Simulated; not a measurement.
# FeGa2Er3Ir3, PBE: a self-consistent calculation at fixed positions

Program: an electronic-structure code (development build), plane waves with its own PAW datasets. The cell is a known structure type with other elements put in, then strained and with its atoms displaced. It was generated, and needn't be a real material.

## Input

Lengths are in Å, energies in eV and positions fractional. Keys for the starting density, mixing and convergence are left out.

```yaml
crystal:
  lattice:
    - [3.378764, 5.810768, -0.017632]
    - [-3.451451, 5.852735, -0.005977]
    - [-0.007106, -0.008311, 4.166601]
  atoms:
    - { symbol: Fe, position: [0.979813, 0.001933, 0.519935] }
    - { symbol: Ga, position: [0.343469, 0.370375, 0.979508] }
    - { symbol: Ga, position: [0.66324, 0.653737, 0.984871] }
    - { symbol: Er, position: [0.615423, 0.426303, 0.49983] }
    - { symbol: Er, position: [0.450658, 0.982222, 0.526393] }
    - { symbol: Er, position: [0.975191, 0.586212, 0.459452] }
    - { symbol: Ir, position: [0.274394, 0.733348, 0.958172] }
    - { symbol: Ir, position: [0.732084, 0.053014, 0.984564] }
    - { symbol: Ir, position: [0.01911, 0.246119, 0.98285] }
kpoints:
  mp_grid: { grid: [3, 3, 4], shift: [0.5, 0.5, 0.0] }
magnetization:
  spin_polarized: false
scf:
  occupations: { method: fermi_dirac }
  lower_state_search: "off"
hamiltonian:
  pseudopotentials: { kind: paw }
  xc: pbe
basis:
  ecutwfc: 420
```

## Result

- Free energy: -84113.0166 eV per cell, -9345.8907 eV per atom (its zero depends on the PAW datasets)
- Energy extrapolated to zero smearing: -84112.1586 eV per cell
- Valence electrons: 159
- k-points at the start of the run: 19
- Spin: not polarised

Electrons near each atom are the smooth valence density's integral over a sphere (radii in Å: Fe 1.40, Ga 1.40, Er 1.40, Ir 1.40). The spheres may overlap, only waves up to 11 Å⁻¹ are summed, and the values aren't ionic charges.

| Atom | Electrons |
|---|---|
| Fe 1 | 15.67 |
| Ga 2 | 12.60 |
| Ga 3 | 12.56 |
| Er 4 | 20.25 |
| Er 5 | 20.08 |
| Er 6 | 20.12 |
| Ir 7 | 16.04 |
| Ir 8 | 15.95 |
| Ir 9 | 15.89 |

Long-wave Fourier components of the smooth valence density, as its integral over the cell times exp(-iG·r), in electrons:

| h k l | d, Å | Re | Im |
|---|---|---|---|
| 0 1 0 | 5.926 | -2.08 | -0.45 |
| 1 0 0 | 5.862 | -1.20 | 10.4 |
| 1 1 0 | 5.831 | 6.66 | -4.31 |
| 0 0 1 | 4.167 | -5.51 | 8.48 |
| 1 -1 0 | 3.415 | -4.30 | -0.93 |
| 0 1 1 | 3.410 | -2.47 | 1.38 |
| 0 1 -1 | 3.407 | -3.62 | -12.4 |
| 1 0 -1 | 3.404 | -6.31 | -4.91 |
| 1 2 0 | 3.397 | 4.63 | -4.02 |
| 1 1 -1 | 3.397 | 4.59 | -2.00 |
| 1 0 1 | 3.388 | 0.48 | -15.7 |
| 1 1 1 | 3.384 | 9.08 | 8.31 |
| 2 1 0 | 3.361 | 2.58 | 7.22 |
| 0 2 0 | 2.963 | 25.4 | -6.45 |

This state isn't known to be the ground state.
